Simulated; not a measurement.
# DyC2Os, r2SCAN: a self-consistent calculation at fixed positions

Program: an electronic-structure code (development build), plane waves with its own PAW datasets. The cell is a known structure type with other elements put in, at an estimated volume. It was generated, and needn't be a real material.

## Input

Lengths are in Å, energies in eV and positions fractional. Keys for the starting density, mixing and convergence are left out.

```yaml
crystal:
  lattice:
    - [-3.595551, 0.0, 0.0]
    - [0.0, -2.272526, 3.045893]
    - [0.0, 2.272526, 3.045893]
  atoms:
    - { symbol: Dy, position: [0.0, 0.0, 0.0] }
    - { symbol: C, position: [0.5, 0.145, 0.453] }
    - { symbol: C, position: [0.5, 0.453, 0.145] }
    - { symbol: Os, position: [0.5, 0.622, 0.622] }
kpoints:
  mp_grid: { grid: [5, 5, 5], shift: [0.0, 0.0, 0.0] }
magnetization:
  spin_polarized: false
scf:
  occupations: { method: gaussian, width: 0.0202 }
  lower_state_search: standard
hamiltonian:
  pseudopotentials: { kind: paw }
  xc: r2scan
basis:
  ecutwfc: 500
```

## Result

- Free energy: -22514.4889 eV per cell, -5628.6222 eV per atom (its zero depends on the PAW datasets)
- Energy extrapolated to zero smearing: -22514.4861 eV per cell
- Valence electrons: 44
- k-points at the start of the run: 27
- Spin: not polarised

Electrons near each atom are the smooth valence density's integral over a sphere (radii in Å: Dy 1.40, C 1.06, Os 1.40). The spheres may overlap, only waves up to 11 Å⁻¹ are summed, and the values aren't ionic charges.

| Atom | Electrons |
|---|---|
| Dy 1 | 18.04 |
| C 2 | 4.46 |
| C 3 | 4.46 |
| Os 4 | 15.74 |

Long-wave Fourier components of the smooth valence density, as its integral over the cell times exp(-iG·r), in electrons:

| h k l | d, Å | Re | Im |
|---|---|---|---|
| 0 0 1 | 3.643 | 5.55 | 4.60 |
| 0 1 0 | 3.643 | 5.55 | 4.60 |
| 1 0 0 | 3.596 | -1.98 | 0.00 |
| 0 1 1 | 3.046 | 9.14 | -6.60 |
| 1 0 1 | 2.559 | 17.2 | -3.13 |
| 1 0 -1 | 2.559 | 17.2 | 3.13 |
| 1 1 0 | 2.559 | 17.2 | -3.13 |
| 1 -1 0 | 2.559 | 17.2 | 3.13 |
| 1 1 1 | 2.324 | 12.7 | 4.65 |
| 1 -1 -1 | 2.324 | 12.7 | -4.65 |
| 0 1 -1 | 2.272 | 15.1 | 0.00 |
| 1 1 -1 | 1.921 | 4.40 | 0.00 |
| 1 -1 1 | 1.921 | 4.40 | 0.00 |
| 0 1 2 | 1.854 | 11.6 | 3.98 |

This state isn't known to be the ground state.
